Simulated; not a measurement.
# Cl2Mg, a composed functional: a self-consistent calculation at fixed positions

Program: an electronic-structure code (development build), plane waves with its own PAW datasets. The cell matches entry 8103685 of the Crystallography Open Database, at 1.014 times its volume per atom.

## Input

Lengths are in Å, energies in eV and positions fractional. Keys for the starting density, mixing and convergence are left out.

```yaml
crystal:
  lattice:
    - [3.657397, 0.0, 0.0]
    - [-1.828699, 3.1674, 0.0]
    - [0.0, 0.0, 5.953692]
  atoms:
    - { symbol: Cl, position: [0.3333, 0.6667, 0.23] }
    - { symbol: Cl, position: [0.6667, 0.3333, 0.77] }
    - { symbol: Mg, position: [0.0, 0.0, 0.0] }
kpoints:
  mp_grid: { grid: [6, 6, 3], shift: [0.0, 0.0, 0.5] }
magnetization:
  spin_polarized: false
scf:
  occupations: { method: fermi_dirac }
  lower_state_search: "off"
hamiltonian:
  pseudopotentials: { kind: paw }
  xc: { exchange: { b88: 0.65, pbe: 0.35 }, correlation: pbe }
basis:
  ecutwfc: 420
```

## Result

- Free energy: -4094.7543 eV per cell, -1364.9181 eV per atom (its zero depends on the PAW datasets)
- Energy extrapolated to zero smearing: -4094.7543 eV per cell
- Valence electrons: 24
- k-points at the start of the run: 34
- Spin: not polarised

Electrons near each atom are the smooth valence density's integral over a sphere (radii in Å: Cl 1.28, Mg 1.40). The spheres may overlap, only waves up to 11 Å⁻¹ are summed, and the values aren't ionic charges.

| Atom | Electrons |
|---|---|
| Cl 1 | 6.28 |
| Cl 2 | 6.28 |
| Mg 3 | 9.00 |

Long-wave Fourier components of the smooth valence density, as its integral over the cell times exp(-iG·r), in electrons:

| h k l | d, Å | Re | Im |
|---|---|---|---|
| 0 0 1 | 5.954 | 10.2 | 0.00 |
| 0 1 0 | 3.167 | 3.38 | 0.00 |
| 1 0 0 | 3.167 | 3.38 | 0.00 |
| 1 -1 0 | 3.167 | 3.38 | 0.00 |
| 0 0 2 | 2.977 | 0.36 | 0.00 |
| 0 1 1 | 2.796 | 11.9 | 0.00 |
| 0 1 -1 | 2.796 | 0.95 | 0.00 |
| 1 0 1 | 2.796 | 0.95 | 0.00 |
| 1 0 -1 | 2.796 | 11.9 | 0.00 |
| 1 -1 1 | 2.796 | 11.9 | 0.00 |
| 1 -1 -1 | 2.796 | 0.95 | 0.00 |
| 0 1 2 | 2.169 | 8.69 | 0.00 |
| 0 1 -2 | 2.169 | 6.89 | 0.00 |
| 1 0 2 | 2.169 | 6.89 | 0.00 |

This state isn't known to be the ground state.
